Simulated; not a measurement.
# Cu2La2Se2Si2, PBEsol with spin-orbit coupling: a self-consistent calculation at fixed positions

Program: an electronic-structure code (development build), plane waves with its own PAW datasets. The cell is a known structure type with other elements put in, at an estimated volume. It was generated, and needn't be a real material.

## Input

Lengths are in Å, energies in eV and positions fractional. Keys for the starting density, mixing and convergence are left out.

```yaml
crystal:
  lattice:
    - [4.222926, 0.0, 0.0]
    - [0.0, 4.222926, 0.0]
    - [0.0, 0.0, 9.13452]
  atoms:
    - { symbol: Cu, position: [0.25, 0.75, 0.5] }
    - { symbol: Cu, position: [0.75, 0.25, 0.5] }
    - { symbol: La, position: [0.25, 0.25, 0.1398] }
    - { symbol: La, position: [0.75, 0.75, 0.8602] }
    - { symbol: Se, position: [0.25, 0.25, 0.6698] }
    - { symbol: Se, position: [0.75, 0.75, 0.3302] }
    - { symbol: Si, position: [0.25, 0.75, 0.0] }
    - { symbol: Si, position: [0.75, 0.25, 0.0] }
kpoints:
  mp_grid: { grid: [4, 4, 2], shift: [0.0, 0.0, 0.0] }
magnetization:
  noncollinear: true
  spin_orbit: true
scf:
  occupations: { method: fermi_dirac }
hamiltonian:
  pseudopotentials: { kind: paw_fr }
  xc: pbesol
basis:
  ecutwfc: 420
```

## Result

- Free energy: -37600.9934 eV per cell, -4700.1242 eV per atom (its zero depends on the PAW datasets)
- Energy extrapolated to zero smearing: -37600.9407 eV per cell
- Valence electrons: 100
- k-points at the start of the run: 12
- Spin: spinor wavefunctions, with every site's spin moment under 0.01 μB

Electrons near each atom are the smooth valence density's integral over a sphere (radii in Å: Cu 1.40, La 1.40, Se 1.40, Si 1.40). The spheres may overlap, only waves up to 11 Å⁻¹ are summed, and the values aren't ionic charges.

| Atom | Electrons |
|---|---|
| Cu 1 | 18.33 |
| Cu 2 | 18.33 |
| La 3 | 8.79 |
| La 4 | 8.79 |
| Se 5 | 15.01 |
| Se 6 | 15.01 |
| Si 7 | 4.05 |
| Si 8 | 4.05 |

Long-wave Fourier components of the smooth valence density, as its integral over the cell times exp(-iG·r), in electrons:

| h k l | d, Å | Re | Im |
|---|---|---|---|
| 0 0 1 | 9.134 | -31.9 | 0.00 |
| 0 0 2 | 4.567 | 21.7 | 0.00 |
| 0 1 1 | 3.833 | 13.0 | 0.00 |
| 0 1 -1 | 3.833 | -13.0 | 0.00 |
| 1 0 1 | 3.833 | 13.0 | 0.00 |
| 1 0 -1 | 3.833 | -13.0 | 0.00 |
| 0 1 2 | 3.101 | -27.2 | 0.00 |
| 0 1 -2 | 3.101 | 27.2 | 0.00 |
| 1 0 2 | 3.101 | -27.2 | 0.00 |
| 1 0 -2 | 3.101 | 27.2 | 0.00 |
| 0 0 3 | 3.045 | -12.3 | 0.00 |
| 1 1 0 | 2.986 | 1.58 | 0.00 |
| 1 -1 0 | 2.986 | -1.58 | 0.00 |
| 1 1 1 | 2.838 | -21.1 | 0.00 |

This state isn't known to be the ground state.
